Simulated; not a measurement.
# C2O6K4, r2SCAN: a self-consistent calculation at fixed positions

Program: an electronic-structure code (development build), plane waves with its own PAW datasets. The cell is a crystal's, with a point defect. It was generated, and needn't be a real material.

## Input

Lengths are in Å, energies in eV and positions fractional. Keys for the starting density, mixing and convergence are left out.

```yaml
crystal:
  lattice:
    - [5.622433, 0.089781, 0.09202]
    - [2.732748, -4.772479, -0.005081]
    - [0.710266, -0.058635, -6.698093]
  atoms:
    - { symbol: C, position: [0.200615, 0.592887, 0.254816] }
    - { symbol: O, position: [0.794987, 0.404918, 0.75525] }
    - { symbol: K, position: [0.327639, 0.33639, 0.747353] }
    - { symbol: K, position: [0.664685, 0.668546, 0.256988] }
    - { symbol: O, position: [0.5741, 0.214742, 0.289009] }
    - { symbol: O, position: [0.220742, 0.206967, 0.211757] }
    - { symbol: O, position: [0.434149, 0.787618, 0.709428] }
    - { symbol: O, position: [0.786783, 0.783456, 0.787538] }
    - { symbol: K, position: [0.998171, 0.000467, 0.503686] }
    - { symbol: K, position: [0.006227, 0.991805, 0.002493] }
    - { symbol: C, position: [0.338215, 0.329506, 0.254255] }
    - { symbol: O, position: [0.676703, 0.657364, 0.748383] }
kpoints:
  mp_grid: { grid: [4, 4, 3], shift: [0.5, 0.0, 0.0] }
magnetization:
  spin_polarized: false
scf:
  occupations: { method: fermi_dirac, width: 0.013 }
  lower_state_search: "off"
hamiltonian:
  pseudopotentials: { kind: paw }
  xc: r2scan
basis:
  ecutwfc: 500
```

## Result

- Free energy: -10071.4431 eV per cell, -839.2869 eV per atom (its zero depends on the PAW datasets)
- Energy extrapolated to zero smearing: -10071.4423 eV per cell
- Valence electrons: 80
- k-points at the start of the run: 24
- Spin: not polarised

Electrons near each atom are the smooth valence density's integral over a sphere (radii in Å: C 1.06, O 0.95, K 1.40). The spheres may overlap, only waves up to 11 Å⁻¹ are summed, and the values aren't ionic charges.

| Atom | Electrons |
|---|---|
| C 1 | 4.19 |
| O 2 | 6.21 |
| K 3 | 7.85 |
| K 4 | 7.86 |
| O 5 | 6.11 |
| O 6 | 6.09 |
| O 7 | 6.12 |
| O 8 | 6.31 |
| K 9 | 7.94 |
| K 10 | 7.95 |
| C 11 | 6.66 |
| O 12 | 7.27 |

Long-wave Fourier components of the smooth valence density, as the integral over the cell of the density times exp(-iG·r), in electrons:

| h k l | d, Å | Re | Im |
|---|---|---|---|
| 0 0 1 | 6.708 | -0.67 | 3.95 |
| 1 0 0 | 4.913 | -1.66 | 3.63 |
| 0 1 0 | 4.815 | 0.54 | 0.79 |
| 1 1 0 | 4.770 | -1.98 | -3.49 |
| 1 0 1 | 4.099 | -5.97 | -0.03 |
| 1 1 1 | 4.056 | 6.48 | -0.79 |
| 0 1 1 | 3.950 | -10.1 | -3.32 |
| 0 1 -1 | 3.874 | 10.4 | 3.34 |
| 1 0 -1 | 3.841 | 12.0 | -0.55 |
| 1 1 -1 | 3.737 | -11.1 | 0.56 |
| 0 0 2 | 3.354 | -30.9 | 0.27 |
| 1 1 2 | 2.862 | 15.5 | 3.29 |
| 1 0 2 | 2.862 | 14.3 | -4.02 |
| 1 -1 0 | 2.826 | 22.6 | -2.21 |

This state isn't known to be the ground state.
